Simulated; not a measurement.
# W2Ge4, PBEsol: a self-consistent calculation at fixed positions

Program: an electronic-structure code (development build), plane waves with its own PAW datasets. The cell is strained, with displaced atoms. It was generated, and needn't be a real material.

## Input

Lengths are in Å, energies in eV and positions fractional. Keys for the starting density, mixing and convergence are left out.

```yaml
crystal:
  lattice:
    - [-1.72256, 1.767127, 4.449297]
    - [3.357233, -0.008033, -0.029721]
    - [-0.016067, 6.891033, 0.060076]
  atoms:
    - { symbol: W, position: [0.032722, 0.018159, 0.000362] }
    - { symbol: W, position: [0.983329, 0.026458, 0.485039] }
    - { symbol: Ge, position: [0.621296, 0.375285, 0.809222] }
    - { symbol: Ge, position: [0.64281, 0.339772, 0.331204] }
    - { symbol: Ge, position: [0.381693, 0.616665, 0.659817] }
    - { symbol: Ge, position: [0.320271, 0.613324, 0.212897] }
kpoints:
  mp_grid: { grid: [4, 6, 3], shift: [0.0, 0.5, 0.5] }
magnetization:
  spin_polarized: false
scf:
  occupations: { method: fermi_dirac, width: 0.0376 }
  lower_state_search: "off"
hamiltonian:
  pseudopotentials: { kind: paw }
  xc: pbesol
basis:
  ecutwfc: 420
```

## Result

- Free energy: -37523.8039 eV per cell, -6253.9673 eV per atom (its zero depends on the PAW datasets)
- Energy extrapolated to zero smearing: -37523.7969 eV per cell
- Valence electrons: 84
- k-points at the start of the run: 36
- Spin: not polarised

Electrons near each atom are the smooth valence density's integral over a sphere (radii in Å: W 1.40, Ge 1.40). The spheres may overlap, only waves up to 11 Å⁻¹ are summed, and the values aren't ionic charges.

| Atom | Electrons |
|---|---|
| W 1 | 12.16 |
| W 2 | 12.37 |
| Ge 3 | 13.19 |
| Ge 4 | 13.16 |
| Ge 5 | 13.32 |
| Ge 6 | 13.23 |

Long-wave Fourier components of the smooth valence density, as its integral over the cell times exp(-iG·r), in electrons:

| h k l | d, Å | Re | Im |
|---|---|---|---|
| 0 0 1 | 6.381 | -5.39 | -2.04 |
| 1 0 1 | 4.518 | 0.72 | -7.83 |
| 1 0 0 | 4.418 | -8.77 | -2.29 |
| 1 0 2 | 3.229 | 9.26 | 0.80 |
| 0 0 2 | 3.191 | -10.3 | 3.20 |
| 1 -1 0 | 3.157 | 10.4 | 1.54 |
| 1 0 -1 | 3.123 | 5.78 | 1.89 |
| 0 1 0 | 3.120 | -12.0 | -4.43 |
| 1 -1 1 | 2.992 | 2.92 | 0.82 |
| 0 1 1 | 2.966 | 2.01 | -1.66 |
| 1 -1 -1 | 2.691 | -1.33 | -9.54 |
| 0 1 -1 | 2.664 | 2.30 | 1.22 |
| 1 -1 2 | 2.410 | 36.7 | -0.46 |
| 0 1 2 | 2.399 | 43.3 | 0.92 |

This state isn't known to be the ground state.
